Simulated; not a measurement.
# Au4Pb2, r2SCAN: a self-consistent calculation at fixed positions

Program: an electronic-structure code (development build), plane waves with its own PAW datasets. The cell is a crystal's, with a point defect. It was generated, and needn't be a real material.

## Input

Lengths are in Å, energies in eV and positions fractional. Keys for the starting density, mixing and convergence are left out.

```yaml
crystal:
  lattice:
    - [-0.043707, 4.025918, 4.083209]
    - [4.217785, 0.042585, 3.996917]
    - [4.174823, 3.896664, 0.085547]
  atoms:
    - { symbol: Au, position: [0.980324, 0.021298, 0.003572] }
    - { symbol: Pb, position: [0.264041, 0.243334, 0.236037] }
    - { symbol: Au, position: [0.613535, 0.637088, 0.61235] }
    - { symbol: Au, position: [0.124492, 0.630815, 0.621937] }
    - { symbol: Pb, position: [0.622801, 0.634068, 0.114269] }
    - { symbol: Au, position: [0.620376, 0.125847, 0.619961] }
kpoints:
  mp_grid: { grid: [4, 4, 4], shift: [0.5, 0.5, 0.5] }
magnetization:
  spin_polarized: false
scf:
  occupations: { method: fermi_dirac }
  lower_state_search: "off"
hamiltonian:
  pseudopotentials: { kind: paw }
  xc: r2scan
basis:
  ecutwfc: 500
```

## Result

- Free energy: -76494.8787 eV per cell, -12749.1464 eV per atom (its zero depends on the PAW datasets)
- Energy extrapolated to zero smearing: -76494.8457 eV per cell
- Valence electrons: 104
- k-points at the start of the run: 32
- Spin: not polarised

Electrons near each atom are the smooth valence density's integral over a sphere (radii in Å: Au 1.40, Pb 1.40). The spheres may overlap, only waves up to 11 Å⁻¹ are summed, and the values aren't ionic charges.

| Atom | Electrons |
|---|---|
| Au 1 | 17.65 |
| Pb 2 | 11.90 |
| Au 3 | 17.85 |
| Au 4 | 17.83 |
| Pb 5 | 12.14 |
| Au 6 | 17.87 |

Long-wave Fourier components of the smooth valence density, as its integral over the cell times exp(-iG·r), in electrons:

| h k l | d, Å | Re | Im |
|---|---|---|---|
| 1 0 0 | 4.775 | -5.07 | 8.66 |
| 1 1 1 | 4.708 | -3.50 | -8.21 |
| 0 1 0 | 4.634 | -0.89 | 7.32 |
| 0 0 1 | 4.570 | -9.78 | 13.6 |
| 0 1 1 | 4.217 | 4.14 | -8.44 |
| 1 1 0 | 3.994 | 4.57 | 5.12 |
| 1 0 1 | 3.937 | 6.73 | -3.20 |
| 1 -1 0 | 2.909 | 13.9 | 3.35 |
| 1 2 1 | 2.901 | 14.2 | -2.69 |
| 1 0 -1 | 2.899 | 22.5 | 0.87 |
| 2 1 1 | 2.866 | 14.2 | 0.39 |
| 1 1 2 | 2.848 | 22.4 | -1.09 |
| 0 1 -1 | 2.745 | 21.4 | -2.56 |
| 1 -1 -1 | 2.540 | 22.6 | 19.9 |

This state isn't known to be the ground state.
